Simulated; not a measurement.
# YB2Rh3, r2SCAN: a self-consistent calculation at fixed positions

Program: an electronic-structure code (development build), plane waves with its own PAW datasets. The cell is a known structure type with other elements put in, then strained and with its atoms displaced. It was generated, and needn't be a real material.

## Input

Lengths are in Å, energies in eV and positions fractional. Keys for the starting density, mixing and convergence are left out.

```yaml
crystal:
  lattice:
    - [5.321025, 0.005482, 0.046256]
    - [-2.655765, 4.653209, -0.040636]
    - [0.025554, -0.011168, 2.96037]
  atoms:
    - { symbol: "Y", position: [0.004745, 0.004762, 0.989642] }
    - { symbol: B, position: [0.324157, 0.66439, 0.040427] }
    - { symbol: B, position: [0.673491, 0.352344, 0.971928] }
    - { symbol: Rh, position: [0.50811, 0.991908, 0.538487] }
    - { symbol: Rh, position: [0.500359, 0.503089, 0.510725] }
    - { symbol: Rh, position: [0.987826, 0.509019, 0.505785] }
kpoints:
  mp_grid: { grid: [4, 4, 6], shift: [0.0, 0.0, 0.5] }
magnetization:
  spin_polarized: false
scf:
  occupations: { method: fermi_dirac }
  lower_state_search: "off"
hamiltonian:
  pseudopotentials: { kind: paw }
  xc: r2scan
basis:
  ecutwfc: 500
```

## Result

- Free energy: -23422.6061 eV per cell, -3903.7677 eV per atom (its zero depends on the PAW datasets)
- Energy extrapolated to zero smearing: -23422.5700 eV per cell
- Valence electrons: 68
- k-points at the start of the run: 48
- Spin: not polarised

Electrons near each atom are the smooth valence density's integral over a sphere (radii in Å: Y 1.40, B 1.15, Rh 1.40). The spheres may overlap, only waves up to 11 Å⁻¹ are summed, and the values aren't ionic charges.

| Atom | Electrons |
|---|---|
| Y 1 | 9.03 |
| B 2 | 3.27 |
| B 3 | 3.35 |
| Rh 4 | 16.84 |
| Rh 5 | 16.94 |
| Rh 6 | 16.99 |

Long-wave Fourier components of the smooth valence density, as the integral over the cell of the density times exp(-iG·r), in electrons:

| h k l | d, Å | Re | Im |
|---|---|---|---|
| 0 1 0 | 4.656 | -8.53 | 1.67 |
| 1 0 0 | 4.624 | -8.12 | 1.56 |
| 1 -1 0 | 4.615 | -8.02 | -0.32 |
| 0 0 1 | 2.960 | -23.7 | 3.91 |
| 1 1 0 | 2.683 | -3.08 | -0.78 |
| 1 -2 0 | 2.679 | -3.13 | 3.35 |
| 2 -1 0 | 2.660 | -2.97 | -3.59 |
| 1 -1 1 | 2.513 | 12.1 | -1.47 |
| 0 1 -1 | 2.506 | 12.1 | -2.74 |
| 1 0 1 | 2.506 | 11.5 | -3.42 |
| 0 1 1 | 2.489 | 12.4 | 0.31 |
| 1 0 -1 | 2.480 | 12.4 | 0.87 |
| 1 -1 -1 | 2.471 | 11.4 | 1.60 |
| 0 2 0 | 2.328 | 27.6 | -0.52 |

This state isn't known to be the ground state.
